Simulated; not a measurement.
# Se2InCs, r2SCAN: a self-consistent calculation at fixed positions

Program: an electronic-structure code (development build), plane waves with its own PAW datasets. The cell is a known structure type with other elements put in, then strained and with its atoms displaced. It was generated, and needn't be a real material.

## Input

Lengths are in Å, energies in eV and positions fractional. Keys for the starting density, mixing and convergence are left out.

```yaml
crystal:
  lattice:
    - [2.219911, 3.829145, 0.056307]
    - [-2.197252, 3.816063, -0.091082]
    - [0.261445, -2.585046, 7.60995]
  atoms:
    - { symbol: Se, position: [0.239862, 0.19538, 0.712801] }
    - { symbol: Se, position: [0.783123, 0.7381, 0.296453] }
    - { symbol: In, position: [0.533881, 0.456419, 0.49444] }
    - { symbol: Cs, position: [0.004029, 0.988759, 0.978376] }
kpoints:
  mp_grid: { grid: [5, 5, 3], shift: [0.0, 0.5, 0.0] }
magnetization:
  spin_polarized: false
scf:
  occupations: { method: fermi_dirac }
  lower_state_search: "off"
hamiltonian:
  pseudopotentials: { kind: paw }
  xc: r2scan
basis:
  ecutwfc: 500
```

## Result

- Free energy: -22257.3146 eV per cell, -5564.3286 eV per atom (its zero depends on the PAW datasets)
- Energy extrapolated to zero smearing: -22257.3144 eV per cell
- Valence electrons: 54
- k-points at the start of the run: 38
- Spin: not polarised

Electrons near each atom are the smooth valence density's integral over a sphere (radii in Å: Se 1.40, In 1.40, Cs 1.40). The spheres may overlap, only waves up to 11 Å⁻¹ are summed, and the values aren't ionic charges.

| Atom | Electrons |
|---|---|
| Se 1 | 14.99 |
| Se 2 | 14.95 |
| In 3 | 11.11 |
| Cs 4 | 6.73 |

Long-wave Fourier components of the smooth valence density, as the integral over the cell of the density times exp(-iG·r), in electrons:

| h k l | d, Å | Re | Im |
|---|---|---|---|
| 0 0 1 | 7.585 | -12.2 | 0.83 |
| 1 0 0 | 3.811 | -0.91 | 1.49 |
| 0 0 2 | 3.792 | -8.44 | 3.02 |
| 1 1 -1 | 3.776 | -4.68 | -0.64 |
| 0 1 0 | 3.718 | -0.92 | -1.39 |
| 0 1 -1 | 3.684 | -11.1 | -3.96 |
| 1 1 0 | 3.613 | -10.6 | -2.49 |
| 1 0 -1 | 3.571 | -11.7 | -1.71 |
| 1 0 1 | 3.261 | 32.5 | -3.17 |
| 1 1 -2 | 3.187 | 32.7 | 3.44 |
| 0 1 1 | 3.075 | 30.5 | 6.63 |
| 0 1 -2 | 3.018 | 3.62 | 0.09 |
| 1 1 1 | 2.913 | 6.28 | 0.96 |
| 1 0 -2 | 2.854 | 3.68 | 1.14 |

This state isn't known to be the ground state.
